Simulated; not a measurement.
# Ce2In2Cd2, a composed functional: a self-consistent calculation at fixed positions

Program: an electronic-structure code (development build), plane waves with its own PAW datasets. The cell is a known structure type with other elements put in, then strained and with its atoms displaced. It was generated, and needn't be a real material.

## Input

Lengths are in Å, energies in eV and positions fractional. Keys for the starting density, mixing and convergence are left out.

```yaml
crystal:
  lattice:
    - [2.467136, 4.358107, -0.081941]
    - [-2.465025, 4.356888, 0.03103]
    - [-0.184405, -0.04798, 7.699641]
  atoms:
    - { symbol: Ce, position: [0.002765, 0.013973, 0.030837] }
    - { symbol: Ce, position: [0.991697, 0.036596, 0.542035] }
    - { symbol: In, position: [0.716587, 0.663862, 0.777925] }
    - { symbol: In, position: [0.353082, 0.368563, 0.308336] }
    - { symbol: Cd, position: [0.671123, 0.678219, 0.20085] }
    - { symbol: Cd, position: [0.265614, 0.384661, 0.746353] }
kpoints:
  mp_grid: { grid: [4, 4, 3], shift: [0.5, 0.5, 0.5] }
magnetization:
  spin_polarized: false
scf:
  occupations: { method: fermi_dirac }
  lower_state_search: standard
hamiltonian:
  pseudopotentials: { kind: paw }
  xc: { exchange: r2scan, correlation: pbesol }
basis:
  ecutwfc: 500
```

## Result

- Free energy: -40996.3875 eV per cell, -6832.7312 eV per atom (its zero depends on the PAW datasets)
- Energy extrapolated to zero smearing: -40996.1553 eV per cell
- Valence electrons: 90
- k-points at the start of the run: 24
- Spin: not polarised

Electrons near each atom are the smooth valence density's integral over a sphere (radii in Å: Ce 1.40, In 1.40, Cd 1.40). The spheres may overlap, only waves up to 11 Å⁻¹ are summed, and the values aren't ionic charges.

| Atom | Electrons |
|---|---|
| Ce 1 | 9.26 |
| Ce 2 | 9.26 |
| In 3 | 11.67 |
| In 4 | 11.51 |
| Cd 5 | 18.83 |
| Cd 6 | 18.95 |

Long-wave Fourier components of the smooth valence density, as its integral over the cell times exp(-iG·r), in electrons:

| h k l | d, Å | Re | Im |
|---|---|---|---|
| 0 0 1 | 7.693 | 3.23 | 2.16 |
| 1 1 0 | 4.357 | -13.7 | 0.90 |
| 1 0 0 | 4.290 | -2.96 | 0.16 |
| 0 1 0 | 4.290 | -16.8 | 2.80 |
| 0 0 2 | 3.846 | -32.2 | -6.07 |
| 1 0 -1 | 3.823 | -13.1 | -0.95 |
| 1 1 -1 | 3.811 | 6.80 | -2.97 |
| 0 1 1 | 3.803 | 9.67 | 5.52 |
| 1 1 1 | 3.772 | -12.7 | -13.0 |
| 0 1 -1 | 3.692 | -9.89 | 12.5 |
| 1 0 1 | 3.674 | 12.1 | 17.1 |
| 1 0 -2 | 2.933 | 11.2 | 5.00 |
| 0 1 2 | 2.915 | 36.6 | -8.58 |
| 1 1 -2 | 2.901 | 36.8 | -2.07 |

This state isn't known to be the ground state.
